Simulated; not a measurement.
# Sc6Ga4, LDA with spin-orbit coupling: a self-consistent calculation at fixed positions

Program: an electronic-structure code (development build), plane waves with its own PAW datasets. The cell is a known structure type with other elements put in, then strained and with its atoms displaced. It was generated, and needn't be a real material.

## Input

Lengths are in Å, energies in eV and positions fractional. Keys for the starting density, mixing and convergence are left out.

```yaml
crystal:
  lattice:
    - [7.41146, -0.040371, 0.006133]
    - [-0.040371, 7.432879, -4.4e-05]
    - [0.003081, -2.2e-05, 3.694829]
  atoms:
    - { symbol: Sc, position: [0.982968, 0.000272, 0.966026] }
    - { symbol: Sc, position: [0.460366, 0.546154, 0.862107] }
    - { symbol: Sc, position: [0.187577, 0.696927, 0.572859] }
    - { symbol: Sc, position: [0.295846, 0.213344, 0.388923] }
    - { symbol: Sc, position: [0.813732, 0.321562, 0.404118] }
    - { symbol: Sc, position: [0.659419, 0.795984, 0.573073] }
    - { symbol: Ga, position: [0.371902, 0.863243, 0.912802] }
    - { symbol: Ga, position: [0.088522, 0.349809, 0.016722] }
    - { symbol: Ga, position: [0.60398, 0.126375, 0.007484] }
    - { symbol: Ga, position: [0.876342, 0.656305, 0.95171] }
kpoints:
  mp_grid: { grid: [3, 3, 5], shift: [0.5, 0.0, 0.0] }
magnetization:
  noncollinear: true
  spin_orbit: true
scf:
  occupations: { method: fermi_dirac, width: 0.0822 }
hamiltonian:
  pseudopotentials: { kind: paw_fr }
  xc: lda
basis:
  ecutwfc: 420
```

## Result

- Free energy: -27363.5971 eV per cell, -2736.3597 eV per atom (its zero depends on the PAW datasets)
- Energy extrapolated to zero smearing: -27363.4838 eV per cell
- Valence electrons: 118
- k-points at the start of the run: 23
- Spin: spinor wavefunctions, with every site's spin moment under 0.01 μB

Electrons near each atom are the smooth valence density's integral over a sphere (radii in Å: Sc 1.40, Ga 1.40). The spheres may overlap, only waves up to 11 Å⁻¹ are summed, and the values aren't ionic charges.

| Atom | Electrons |
|---|---|
| Sc 1 | 9.55 |
| Sc 2 | 9.75 |
| Sc 3 | 9.83 |
| Sc 4 | 9.61 |
| Sc 5 | 9.59 |
| Sc 6 | 9.80 |
| Ga 7 | 12.57 |
| Ga 8 | 12.42 |
| Ga 9 | 12.15 |
| Ga 10 | 12.27 |

Long-wave Fourier components of the smooth valence density, as its integral over the cell times exp(-iG·r), in electrons:

| h k l | d, Å | Re | Im |
|---|---|---|---|
| 0 1 0 | 7.433 | 0.52 | 3.95 |
| 1 0 0 | 7.411 | 0.64 | -1.84 |
| 1 -1 0 | 5.277 | -9.05 | 6.20 |
| 1 1 0 | 5.220 | -9.16 | -4.20 |
| 0 2 0 | 3.716 | -18.8 | -1.96 |
| 2 0 0 | 3.706 | 0.86 | 3.89 |
| 0 0 1 | 3.695 | 25.5 | 11.6 |
| 1 -2 0 | 3.337 | -9.68 | -4.09 |
| 2 -1 0 | 3.331 | 12.7 | -2.56 |
| 1 0 1 | 3.309 | 6.01 | -5.01 |
| 0 1 1 | 3.309 | -17.2 | -2.03 |
| 0 1 -1 | 3.309 | 27.9 | -0.09 |
| 1 2 0 | 3.308 | 6.23 | 6.83 |
| 1 0 -1 | 3.304 | 1.87 | 7.58 |

This state isn't known to be the ground state.
